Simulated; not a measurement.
# BaV2Li2Ge2, LDA: a self-consistent calculation at fixed positions

Program: an electronic-structure code (development build), plane waves with its own PAW datasets. The cell is a known structure type with other elements put in, at an estimated volume. It was generated, and needn't be a real material.

## Input

Lengths are in Å, energies in eV and positions fractional. Keys for the starting density, mixing and convergence are left out.

```yaml
crystal:
  lattice:
    - [4.60293789, 0.0, 0.0]
    - [-2.30146844, 3.98626223, 0.0]
    - [0.0, -2.65750512, 8.70564726]
  atoms:
    - { symbol: Ba, position: [0.0, 0.0, 0.0] }
    - { symbol: V, position: [0.86435, 0.7287, 0.59305], spin: 2, spin_axis: [0.0, -0.29196, 0.95643] }
    - { symbol: V, position: [0.13565, 0.2713, 0.40695], spin: -2, spin_axis: [0.0, -0.29196, 0.95643] }
    - { symbol: Li, position: [0.4296, 0.8592, 0.2888] }
    - { symbol: Li, position: [0.5704, 0.1408, 0.7112] }
    - { symbol: Ge, position: [0.75706, 0.51412, 0.27118] }
    - { symbol: Ge, position: [0.24294, 0.48588, 0.72882] }
kpoints:
  mp_grid: { grid: [5, 5, 2], shift: [0.0, 0.0, 0.0] }
magnetization:
  noncollinear: true
  spin_orbit: false
scf:
  occupations: { method: fermi_dirac }
hamiltonian:
  pseudopotentials: { kind: paw }
  xc: lda
basis:
  ecutwfc: 420
```

## Result

- Free energy: -20334.6926 eV per cell, -2904.9561 eV per atom (its zero depends on the PAW datasets)
- Energy extrapolated to zero smearing: -20334.5885 eV per cell
- Valence electrons: 70
- k-points at the start of the run: 18
- Spin: spinor wavefunctions
- Total spin moment of the cell: about (0.0, 0.0, 0.0) μB

Electrons near each atom are the smooth valence density's integral over a sphere (radii in Å: Ba 1.40, V 1.40, Li 1.40, Ge 1.40). The spheres may overlap, only waves up to 11 Å⁻¹ are summed, and the values aren't ionic charges. The spin moments are the program's own, under a smooth weight round each atom that overlaps its neighbours', so an atom can show some of a neighbour's spin and they needn't add up to the total.

| Atom | Electrons | Spin moment (x, y, z), μB |
|---|---|---|
| Ba 1 | 7.34 | 0.00, 0.00, 0.00 |
| V 2 | 11.76 | 0.00, -0.54, 1.77 |
| V 3 | 11.76 | 0.00, 0.54, -1.77 |
| Li 4 | 2.80 | 0.00, 0.01, -0.02 |
| Li 5 | 2.80 | 0.00, -0.01, 0.02 |
| Ge 6 | 12.88 | 0.00, -0.01, 0.04 |
| Ge 7 | 12.88 | 0.00, 0.01, -0.04 |

Long-wave Fourier components of the smooth valence density, as its integral over the cell times exp(-iG·r), in electrons:

| h k l | d, Å | Re | Im |
|---|---|---|---|
| 0 0 1 | 8.706 | -16.7 | 0.00 |
| 0 0 2 | 4.353 | -12.7 | 0.00 |
| 0 1 -1 | 3.941 | 15.1 | 0.00 |
| 1 0 0 | 3.941 | 15.1 | 0.00 |
| 1 -1 0 | 3.941 | 15.1 | 0.00 |
| 0 1 0 | 3.813 | -16.8 | 0.00 |
| 1 0 -1 | 3.813 | -16.8 | 0.00 |
| 1 -1 1 | 3.813 | -16.8 | 0.00 |
| 1 -1 -1 | 3.402 | 6.56 | 0.00 |
| 0 1 -2 | 3.402 | 6.56 | 0.00 |
| 1 0 1 | 3.402 | 6.56 | 0.00 |
| 0 1 1 | 3.169 | 2.86 | 0.00 |
| 1 -1 2 | 3.169 | 2.87 | 0.00 |
| 1 0 -2 | 3.169 | 2.87 | 0.00 |

This state isn't known to be the ground state.
